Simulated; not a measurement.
# Ce2Au4In2, PBE +U: a self-consistent calculation at fixed positions

Program: an electronic-structure code (development build), plane waves with its own PAW datasets. The cell is strained, with displaced atoms. It was generated, and needn't be a real material.

## Input

Lengths are in Å, energies in eV and positions fractional. Keys for the starting density, mixing and convergence are left out.

```yaml
crystal:
  lattice:
    - [-3.447579, 7.193081, 3.560158]
    - [3.568614, 0.024405, 3.632383]
    - [3.51753, 3.593772, 0.075488]
  atoms:
    - { symbol: Ce, position: [0.993676, 0.9825, 0.008404], spin: 1.0 }
    - { symbol: Ce, position: [0.505536, 0.517942, 0.995178], spin: -1.0 }
    - { symbol: Au, position: [0.127063, 0.367246, 0.264418] }
    - { symbol: Au, position: [0.618094, 0.883021, 0.241199] }
    - { symbol: Au, position: [0.372716, 0.130525, 0.745885] }
    - { symbol: Au, position: [0.878096, 0.624943, 0.747224] }
    - { symbol: In, position: [0.248815, 0.729766, 0.516494] }
    - { symbol: In, position: [0.753527, 0.237671, 0.501838] }
kpoints:
  mp_grid: { grid: [3, 4, 5], shift: [0.5, 0.0, 0.5] }
magnetization:
  spin_polarized: true
scf:
  occupations: { method: fermi_dirac, width: 0.0137 }
hamiltonian:
  pseudopotentials: { kind: paw }
  xc: pbe
  hubbard:
    projectors: all-electron-ortho-atomic
    sites: [{ species: Ce, l: f, u_eff: 2.07 }]
basis:
  ecutwfc: 420
```

## Result

- Free energy: -76948.3663 eV per cell, -9618.5458 eV per atom (its zero depends on the PAW datasets)
- Energy extrapolated to zero smearing: -76948.3648 eV per cell
- Valence electrons: 126
- k-points at the start of the run: 31
- Spin: collinear
- Total spin moment of the cell: about 0.0 μB

Electrons near each atom are the smooth valence density's integral over a sphere (radii in Å: Ce 1.40, Au 1.40, In 1.40). The spheres may overlap, only waves up to 11 Å⁻¹ are summed, and the values aren't ionic charges. The spin moments are the program's own, from other spheres that don't overlap.

| Atom | Electrons | Spin moment, μB |
|---|---|---|
| Ce 1 | 9.35 | 0.94 |
| Ce 2 | 9.35 | -0.95 |
| Au 3 | 17.86 | 0.00 |
| Au 4 | 17.88 | 0.00 |
| Au 5 | 17.85 | 0.00 |
| Au 6 | 17.89 | 0.00 |
| In 7 | 11.42 | 0.00 |
| In 8 | 11.43 | 0.00 |

Long-wave Fourier components of the smooth valence density, as its integral over the cell times exp(-iG·r), in electrons:

| h k l | d, Å | Re | Im |
|---|---|---|---|
| 1 0 0 | 8.154 | 0.08 | -0.37 |
| 0 1 0 | 4.330 | 0.19 | 0.17 |
| 1 0 1 | 4.296 | -1.08 | 2.48 |
| 0 1 1 | 4.294 | 0.39 | 1.21 |
| 1 1 1 | 4.171 | -4.93 | -0.89 |
| 1 -1 0 | 4.134 | -5.02 | 2.06 |
| 2 0 0 | 4.077 | -4.10 | 0.39 |
| 0 0 1 | 4.055 | -6.22 | 1.00 |
| 2 0 1 | 3.589 | -24.4 | -2.12 |
| 1 1 0 | 3.575 | -24.8 | 1.79 |
| 1 -1 -1 | 3.511 | -24.5 | -1.42 |
| 2 1 1 | 3.319 | 0.96 | -0.25 |
| 2 -1 0 | 3.266 | 0.96 | -3.12 |
| 1 0 -1 | 3.202 | -2.02 | 1.29 |

This state isn't known to be the ground state. An open f shell has many self-consistent states, and a run often ends in a higher one.
